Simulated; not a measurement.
# O6Ni4, a composed functional: a self-consistent calculation at fixed positions

Program: an electronic-structure code (development build), plane waves with its own PAW datasets. The cell is a known structure type with other elements put in, at an estimated volume. It was generated, and needn't be a real material.

## Input

Lengths are in Å, energies in eV and positions fractional. Keys for the starting density, mixing and convergence are left out.

```yaml
crystal:
  lattice:
    - [4.773382, 0.0, 0.0]
    - [-2.386691, 1.377957, 4.463922]
    - [2.386691, -4.133872, 0.0]
  atoms:
    - { symbol: O, position: [0.5603, 0.75, 0.25] }
    - { symbol: O, position: [0.25, 0.75, 0.9397] }
    - { symbol: O, position: [0.9397, 0.75, 0.5603] }
    - { symbol: O, position: [0.4397, 0.25, 0.75] }
    - { symbol: O, position: [0.75, 0.25, 0.0603] }
    - { symbol: O, position: [0.0603, 0.25, 0.4397] }
    - { symbol: Ni, position: [0.34733, 0.04199, 0.34733], spin: -2.0 }
    - { symbol: Ni, position: [0.15267, 0.45801, 0.15267], spin: 2.0 }
    - { symbol: Ni, position: [0.65267, 0.95801, 0.65267], spin: -2.0 }
    - { symbol: Ni, position: [0.84733, 0.54199, 0.84733], spin: 2.0 }
kpoints:
  mp_grid: { grid: [5, 4, 5], shift: [0.0, 0.0, 0.0] }
magnetization:
  spin_polarized: true
scf:
  occupations: { method: fermi_dirac, width: 0.0502 }
hamiltonian:
  pseudopotentials: { kind: paw }
  xc: { exchange: r2scan, correlation: pbe }
basis:
  ecutwfc: 500
```

## Result

- Free energy: -26786.1425 eV per cell, -2678.6143 eV per atom (its zero depends on the PAW datasets)
- Energy extrapolated to zero smearing: -26786.1279 eV per cell
- Valence electrons: 108
- k-points at the start of the run: 51
- Spin: collinear
- Total spin moment of the cell: about -4.0 μB

Electrons near each atom are the smooth valence density's integral over a sphere (radii in Å: O 0.95, Ni 1.38). The spheres may overlap, only waves up to 11 Å⁻¹ are summed, and the values aren't ionic charges. The spin moments are the program's own, from other spheres that don't overlap.

| Atom | Electrons | Spin moment, μB |
|---|---|---|
| O 1 | 5.75 | 0.00 |
| O 2 | 5.75 | 0.00 |
| O 3 | 5.75 | 0.00 |
| O 4 | 5.75 | 0.00 |
| O 5 | 5.75 | 0.00 |
| O 6 | 5.75 | 0.00 |
| Ni 7 | 18.53 | -0.96 |
| Ni 8 | 18.53 | -0.96 |
| Ni 9 | 18.53 | -0.96 |
| Ni 10 | 18.53 | -0.96 |

Long-wave Fourier components of the smooth valence density, as the integral over the cell of the density times exp(-iG·r), in electrons:

| h k l | d, Å | Re | Im |
|---|---|---|---|
| 1 0 1 | 3.518 | -22.0 | 0.00 |
| 0 1 -1 | 3.518 | -22.0 | 0.00 |
| 1 -1 0 | 3.518 | -22.0 | 0.00 |
| 0 1 1 | 2.602 | -36.1 | 0.00 |
| 1 1 0 | 2.602 | -36.1 | 0.00 |
| 1 -2 1 | 2.602 | -36.1 | 0.00 |
| 1 0 -1 | 2.387 | 36.5 | 0.00 |
| 1 -1 2 | 2.387 | 36.5 | 0.00 |
| 2 -1 1 | 2.387 | 36.5 | 0.00 |
| 0 2 0 | 2.232 | 18.5 | 0.00 |
| 1 0 2 | 2.105 | 16.4 | 0.00 |
| 1 1 -1 | 2.105 | 16.4 | 0.00 |
| 1 -2 2 | 2.105 | -16.4 | 0.00 |
| 1 -1 -1 | 2.105 | -16.4 | 0.00 |

This state isn't known to be the ground state.
